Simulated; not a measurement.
# N8Zn4Ge4, PBE: a self-consistent calculation at fixed positions

Program: an electronic-structure code (development build), plane waves with its own PAW datasets. The cell is strained, with displaced atoms. It was generated, and needn't be a real material.

## Input

Lengths are in Å, energies in eV and positions fractional. Keys for the starting density, mixing and convergence are left out.

```yaml
crystal:
  lattice:
    - [5.338502, -0.009957, -0.005967]
    - [-0.011759, 6.299823, 0.003164]
    - [-0.005682, 0.002551, 5.082759]
  atoms:
    - { symbol: "N", position: [0.058103, 0.123883, 0.335503] }
    - { symbol: "N", position: [0.910306, 0.875549, 0.878779] }
    - { symbol: "N", position: [0.433058, 0.644588, 0.873105] }
    - { symbol: "N", position: [0.583469, 0.387555, 0.389659] }
    - { symbol: Zn, position: [0.057941, 0.606223, 0.000371] }
    - { symbol: Zn, position: [0.938719, 0.387206, 0.492945] }
    - { symbol: Zn, position: [0.423201, 0.130267, 0.500516] }
    - { symbol: Zn, position: [0.583891, 0.884198, 0.993281] }
    - { symbol: Ge, position: [0.101581, 0.114545, 0.986847] }
    - { symbol: Ge, position: [0.926634, 0.858628, 0.502957] }
    - { symbol: Ge, position: [0.411397, 0.62335, 0.509515] }
    - { symbol: Ge, position: [0.566457, 0.397614, 0.999639] }
    - { symbol: "N", position: [0.089151, 0.648787, 0.377745] }
    - { symbol: "N", position: [0.893149, 0.374178, 0.851696] }
    - { symbol: "N", position: [0.421549, 0.14538, 0.867924] }
    - { symbol: "N", position: [0.611523, 0.880676, 0.362143] }
kpoints:
  mp_grid: { grid: [4, 3, 4], shift: [0.0, 0.0, 0.5] }
magnetization:
  spin_polarized: false
scf:
  occupations: { method: fermi_dirac }
  lower_state_search: "off"
hamiltonian:
  pseudopotentials: { kind: paw }
  xc: pbe
basis:
  ecutwfc: 420
```

## Result

- Free energy: -33526.8296 eV per cell, -2095.4269 eV per atom (its zero depends on the PAW datasets)
- Energy extrapolated to zero smearing: -33526.8296 eV per cell
- Valence electrons: 144
- k-points at the start of the run: 24
- Spin: not polarised

Electrons near each atom are the smooth valence density's integral over a sphere (radii in Å: N 1.02, Zn 1.40, Ge 1.40). The spheres may overlap, only waves up to 11 Å⁻¹ are summed, and the values aren't ionic charges.

| Atom | Electrons |
|---|---|
| N 1 | 5.05 |
| N 2 | 5.09 |
| N 3 | 5.16 |
| N 4 | 5.04 |
| Zn 5 | 12.29 |
| Zn 6 | 12.49 |
| Zn 7 | 12.28 |
| Zn 8 | 12.82 |
| Ge 9 | 14.18 |
| Ge 10 | 14.43 |
| Ge 11 | 14.09 |
| Ge 12 | 14.03 |
| N 13 | 5.27 |
| N 14 | 5.07 |
| N 15 | 5.14 |
| N 16 | 5.04 |

Long-wave Fourier components of the smooth valence density, as the integral over the cell of the density times exp(-iG·r), in electrons:

| h k l | d, Å | Re | Im |
|---|---|---|---|
| 0 1 0 | 6.300 | -2.40 | 2.21 |
| 1 0 0 | 5.338 | 0.35 | -0.21 |
| 0 0 1 | 5.083 | 0.16 | 1.83 |
| 1 -1 0 | 4.080 | 6.05 | -2.58 |
| 1 1 0 | 4.065 | -0.10 | 1.57 |
| 0 1 1 | 3.958 | 1.86 | -4.93 |
| 0 1 -1 | 3.954 | 1.53 | -4.04 |
| 1 0 -1 | 3.685 | -2.03 | 2.54 |
| 1 0 1 | 3.677 | -1.37 | -1.08 |
| 1 -1 -1 | 3.186 | 3.10 | -1.91 |
| 1 -1 1 | 3.178 | 3.98 | -1.60 |
| 1 1 -1 | 3.176 | -2.41 | -5.45 |
| 1 1 1 | 3.173 | -0.49 | -5.30 |
| 0 2 0 | 3.150 | 3.98 | -0.14 |

This state isn't known to be the ground state.
